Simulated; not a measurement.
# Sb2Ta2Eu, PBE: a self-consistent calculation at fixed positions

Program: an electronic-structure code (development build), plane waves with its own PAW datasets. The cell is a known structure type with other elements put in, then strained and with its atoms displaced. It was generated, and needn't be a real material.

## Input

Lengths are in Å, energies in eV and positions fractional. Keys for the starting density, mixing and convergence are left out.

```yaml
crystal:
  lattice:
    - [4.776217, -0.032428, -0.086288]
    - [-2.416192, 4.04839, 0.045707]
    - [-0.144632, 0.00496, 7.92006]
  atoms:
    - { symbol: Sb, position: [0.354858, 0.667919, 0.252453] }
    - { symbol: Sb, position: [0.663189, 0.343194, 0.73481] }
    - { symbol: Ta, position: [0.323106, 0.666112, 0.618952] }
    - { symbol: Ta, position: [0.658307, 0.369047, 0.391419] }
    - { symbol: Eu, position: [0.01266, 0.961638, 0.005597] }
kpoints:
  mp_grid: { grid: [5, 5, 3], shift: [0.5, 0.0, 0.5] }
magnetization:
  spin_polarized: true
scf:
  occupations: { method: fermi_dirac }
hamiltonian:
  pseudopotentials: { kind: paw }
  xc: pbe
basis:
  ecutwfc: 420
```

## Result

- Free energy: -41599.4615 eV per cell, -8319.8923 eV per atom (its zero depends on the PAW datasets)
- Energy extrapolated to zero smearing: -41599.3859 eV per cell
- Valence electrons: 73
- k-points at the start of the run: 38
- Spin: collinear
- Total spin moment of the cell: about 7.0 μB

Electrons near each atom are the smooth valence density's integral over a sphere (radii in Å: Sb 1.40, Ta 1.40, Eu 1.40). The spheres may overlap, only waves up to 11 Å⁻¹ are summed, and the values aren't ionic charges. The spin moments are the program's own, from other spheres that don't overlap.

| Atom | Electrons | Spin moment, μB |
|---|---|---|
| Sb 1 | 13.27 | -0.01 |
| Sb 2 | 13.31 | -0.01 |
| Ta 3 | 10.92 | -0.01 |
| Ta 4 | 10.97 | 0.00 |
| Eu 5 | 14.73 | 6.79 |

Long-wave Fourier components of the smooth valence density, as its integral over the cell times exp(-iG·r), in electrons:

| h k l | d, Å | Re | Im |
|---|---|---|---|
| 0 0 1 | 7.916 | -3.78 | -0.03 |
| 1 -1 0 | 4.133 | -4.48 | -4.86 |
| 1 0 0 | 4.083 | -9.05 | -0.77 |
| 0 1 0 | 4.032 | -10.0 | 4.42 |
| 0 0 2 | 3.958 | -7.07 | -2.71 |
| 1 -1 -1 | 3.712 | 6.67 | 0.87 |
| 1 0 -1 | 3.675 | 25.8 | -2.50 |
| 1 -1 1 | 3.616 | 24.9 | -4.20 |
| 0 1 1 | 3.594 | 27.6 | 2.56 |
| 0 1 -1 | 3.591 | 9.24 | 3.12 |
| 1 0 1 | 3.584 | 9.65 | -0.63 |
| 1 -1 -2 | 2.905 | 6.20 | -6.06 |
| 1 0 -2 | 2.886 | 27.1 | 0.02 |
| 0 1 2 | 2.826 | 24.6 | 0.36 |

This state isn't known to be the ground state.
